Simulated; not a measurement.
# Cl2Be, PBEsol: a self-consistent calculation at fixed positions

Program: an electronic-structure code (development build), plane waves with its own PAW datasets. The cell is a known structure type with other elements put in, at an estimated volume. It was generated, and needn't be a real material.

## Input

Lengths are in Å, energies in eV and positions fractional. Keys for the starting density, mixing and convergence are left out.

```yaml
crystal:
  lattice:
    - [1.727143, 2.991497, 0.0]
    - [-1.727143, 2.991497, 0.0]
    - [0.0, -1.994328, 5.633829]
  atoms:
    - { symbol: Cl, position: [0.273, 0.273, 0.819] }
    - { symbol: Cl, position: [0.727, 0.727, 0.181] }
    - { symbol: Be, position: [0.0, 0.0, 0.0] }
kpoints:
  mp_grid: { grid: [6, 6, 3], shift: [0.0, 0.0, 0.0] }
magnetization:
  spin_polarized: false
scf:
  occupations: { method: fermi_dirac, width: 0.022 }
  lower_state_search: "off"
hamiltonian:
  pseudopotentials: { kind: paw }
  xc: pbesol
basis:
  ecutwfc: 420
```

## Result

- Free energy: -2215.0279 eV per cell, -738.3426 eV per atom (its zero depends on the PAW datasets)
- Energy extrapolated to zero smearing: -2215.0279 eV per cell
- Valence electrons: 16
- k-points at the start of the run: 34
- Spin: not polarised

Electrons near each atom are the smooth valence density's integral over a sphere (radii in Å: Cl 1.28, Be 1.31). The spheres may overlap, only waves up to 11 Å⁻¹ are summed, and the values aren't ionic charges.

| Atom | Electrons |
|---|---|
| Cl 1 | 6.31 |
| Cl 2 | 6.31 |
| Be 3 | 1.99 |

Long-wave Fourier components of the smooth valence density, as its integral over the cell times exp(-iG·r), in electrons:

| h k l | d, Å | Re | Im |
|---|---|---|---|
| 0 0 1 | 5.634 | 6.05 | 0.00 |
| 0 1 0 | 2.946 | -0.57 | 0.00 |
| 1 0 0 | 2.946 | -0.57 | 0.00 |
| 1 1 -1 | 2.946 | -0.57 | 0.00 |
| 0 1 -1 | 2.820 | -5.79 | 0.00 |
| 1 0 -1 | 2.820 | -5.79 | 0.00 |
| 1 1 0 | 2.820 | -5.79 | 0.00 |
| 0 0 2 | 2.817 | -3.60 | 0.00 |
| 0 1 1 | 2.442 | 4.26 | 0.00 |
| 1 0 1 | 2.442 | 4.26 | 0.00 |
| 1 1 -2 | 2.442 | 4.26 | 0.00 |
| 0 1 -2 | 2.240 | -2.59 | 0.00 |
| 1 1 1 | 2.240 | -2.59 | 0.00 |
| 1 0 -2 | 2.240 | -2.59 | 0.00 |

This state isn't known to be the ground state.
